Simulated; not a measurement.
# Br3PbCs, r2SCAN: a self-consistent calculation at fixed positions

Program: an electronic-structure code (development build), plane waves with its own PAW datasets. The cell is strained, with displaced atoms. It was generated, and needn't be a real material.

## Input

Lengths are in Å, energies in eV and positions fractional. Keys for the starting density, mixing and convergence are left out.

```yaml
crystal:
  lattice:
    - [5.945312, 0.047408, 0.001587]
    - [0.047408, 6.002715, -0.018356]
    - [0.001587, -0.018356, 5.869539]
  atoms:
    - { symbol: Br, position: [0.032593, 0.488305, 0.514105] }
    - { symbol: Br, position: [0.470749, 0.934673, 0.472603] }
    - { symbol: Br, position: [0.504297, 0.493412, 0.97982] }
    - { symbol: Pb, position: [0.497294, 0.505976, 0.550276] }
    - { symbol: Cs, position: [0.004896, 0.971413, 0.978323] }
kpoints:
  mp_grid: { grid: [3, 3, 3], shift: [0.0, 0.5, 0.5] }
magnetization:
  spin_polarized: false
scf:
  occupations: { method: fermi_dirac }
  lower_state_search: "off"
hamiltonian:
  pseudopotentials: { kind: paw }
  xc: r2scan
basis:
  ecutwfc: 500
```

## Result

- Free energy: -25992.1241 eV per cell, -5198.4248 eV per atom (its zero depends on the PAW datasets)
- Energy extrapolated to zero smearing: -25992.1241 eV per cell
- Valence electrons: 44
- k-points at the start of the run: 14
- Spin: not polarised

Electrons near each atom are the smooth valence density's integral over a sphere (radii in Å: Br 1.40, Pb 1.40, Cs 1.40). The spheres may overlap, only waves up to 11 Å⁻¹ are summed, and the values aren't ionic charges.

| Atom | Electrons |
|---|---|
| Br 1 | 6.10 |
| Br 2 | 6.14 |
| Br 3 | 6.18 |
| Pb 4 | 12.01 |
| Cs 5 | 6.66 |

Long-wave Fourier components of the smooth valence density, as its integral over the cell times exp(-iG·r), in electrons:

| h k l | d, Å | Re | Im |
|---|---|---|---|
| 0 1 0 | 6.002 | -11.3 | 3.20 |
| 1 0 0 | 5.945 | -10.7 | -2.44 |
| 0 0 1 | 5.870 | -10.2 | 4.64 |
| 1 1 0 | 4.258 | 10.9 | -1.37 |
| 0 1 -1 | 4.210 | 9.75 | 2.95 |
| 1 -1 0 | 4.191 | 10.2 | 1.42 |
| 0 1 1 | 4.184 | 10.0 | -5.12 |
| 1 0 1 | 4.178 | 9.50 | 0.10 |
| 1 0 -1 | 4.175 | 9.51 | 3.59 |
| 1 1 -1 | 3.453 | 6.24 | -1.49 |
| 1 1 1 | 3.440 | 5.33 | 6.05 |
| 1 -1 1 | 3.418 | 6.13 | 0.64 |
| 1 -1 -1 | 3.403 | 5.92 | -6.98 |
| 0 2 0 | 3.001 | 17.9 | 3.40 |

This state isn't known to be the ground state.
